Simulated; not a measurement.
# Ag4Sb4S8, PBE: a self-consistent calculation at fixed positions

Program: an electronic-structure code (development build), plane waves with its own PAW datasets. The cell is strained, with displaced atoms. It was generated, and needn't be a real material.

## Input

Lengths are in Å, energies in eV and positions fractional. Keys for the starting density, mixing and convergence are left out.

```yaml
crystal:
  lattice:
    - [-0.055223, 4.478115, -0.036447]
    - [6.40087, -2.31957, 0.100585]
    - [1.798497, 0.083162, -13.132522]
  atoms:
    - { symbol: Ag, position: [0.967595, 0.007337, 0.751887] }
    - { symbol: Ag, position: [0.002578, 0.996176, 0.258911] }
    - { symbol: Ag, position: [0.528463, 0.997203, 0.492338] }
    - { symbol: Ag, position: [0.480102, 0.983671, 0.991213] }
    - { symbol: Sb, position: [0.227572, 0.522414, 0.372744] }
    - { symbol: Sb, position: [0.331289, 0.53525, 0.882577] }
    - { symbol: Sb, position: [0.771134, 0.485469, 0.634064] }
    - { symbol: Sb, position: [0.696202, 0.491076, 0.136731] }
    - { symbol: S, position: [0.539265, 0.285803, 0.311818] }
    - { symbol: S, position: [0.750858, 0.297473, 0.812665] }
    - { symbol: S, position: [0.492129, 0.730265, 0.712589] }
    - { symbol: S, position: [0.244529, 0.729496, 0.209136] }
    - { symbol: S, position: [0.292058, 0.252726, 0.606953] }
    - { symbol: S, position: [0.896024, 0.250171, 0.077935] }
    - { symbol: S, position: [0.73413, 0.807338, 0.423907] }
    - { symbol: S, position: [0.045357, 0.800919, 0.936525] }
kpoints:
  mp_grid: { grid: [4, 3, 2], shift: [0.5, 0.5, 0.5] }
magnetization:
  spin_polarized: false
scf:
  occupations: { method: fermi_dirac }
  lower_state_search: "off"
hamiltonian:
  pseudopotentials: { kind: paw }
  xc: pbe
basis:
  ecutwfc: 420
```

## Result

- Free energy: -63517.3283 eV per cell, -3969.8330 eV per atom (its zero depends on the PAW datasets)
- Energy extrapolated to zero smearing: -63517.3271 eV per cell
- Valence electrons: 184
- k-points at the start of the run: 12
- Spin: not polarised

Electrons near each atom are the smooth valence density's integral over a sphere (radii in Å: Ag 1.40, Sb 1.40, S 1.32). The spheres may overlap, only waves up to 11 Å⁻¹ are summed, and the values aren't ionic charges.

| Atom | Electrons |
|---|---|
| Ag 1 | 18.07 |
| Ag 2 | 17.99 |
| Ag 3 | 18.17 |
| Ag 4 | 18.26 |
| Sb 5 | 12.96 |
| Sb 6 | 12.89 |
| Sb 7 | 13.10 |
| Sb 8 | 13.04 |
| S 9 | 5.28 |
| S 10 | 5.25 |
| S 11 | 5.36 |
| S 12 | 5.32 |
| S 13 | 5.45 |
| S 14 | 5.37 |
| S 15 | 5.57 |
| S 16 | 5.50 |

Long-wave Fourier components of the smooth valence density, as the integral over the cell of the density times exp(-iG·r), in electrons:

| h k l | d, Å | Re | Im |
|---|---|---|---|
| 0 0 1 | 13.153 | 0.55 | -0.14 |
| 0 0 2 | 6.577 | -8.28 | 7.02 |
| 0 1 0 | 6.324 | 16.8 | 4.15 |
| 0 1 1 | 5.995 | 0.45 | 2.76 |
| 0 1 -1 | 5.444 | -2.96 | 1.87 |
| 0 1 2 | 4.868 | -3.94 | 9.86 |
| 0 0 3 | 4.385 | 6.14 | 1.18 |
| 0 1 -2 | 4.301 | 15.6 | -3.87 |
| 1 -1 0 | 4.256 | -1.89 | 4.76 |
| 1 0 0 | 4.185 | -7.95 | 6.59 |
| 1 -1 -1 | 4.081 | 1.82 | -6.12 |
| 1 0 1 | 4.054 | -4.70 | -5.77 |
| 1 -1 1 | 4.019 | -8.50 | -1.84 |
| 1 0 -1 | 3.925 | 5.52 | -1.64 |

This state isn't known to be the ground state.
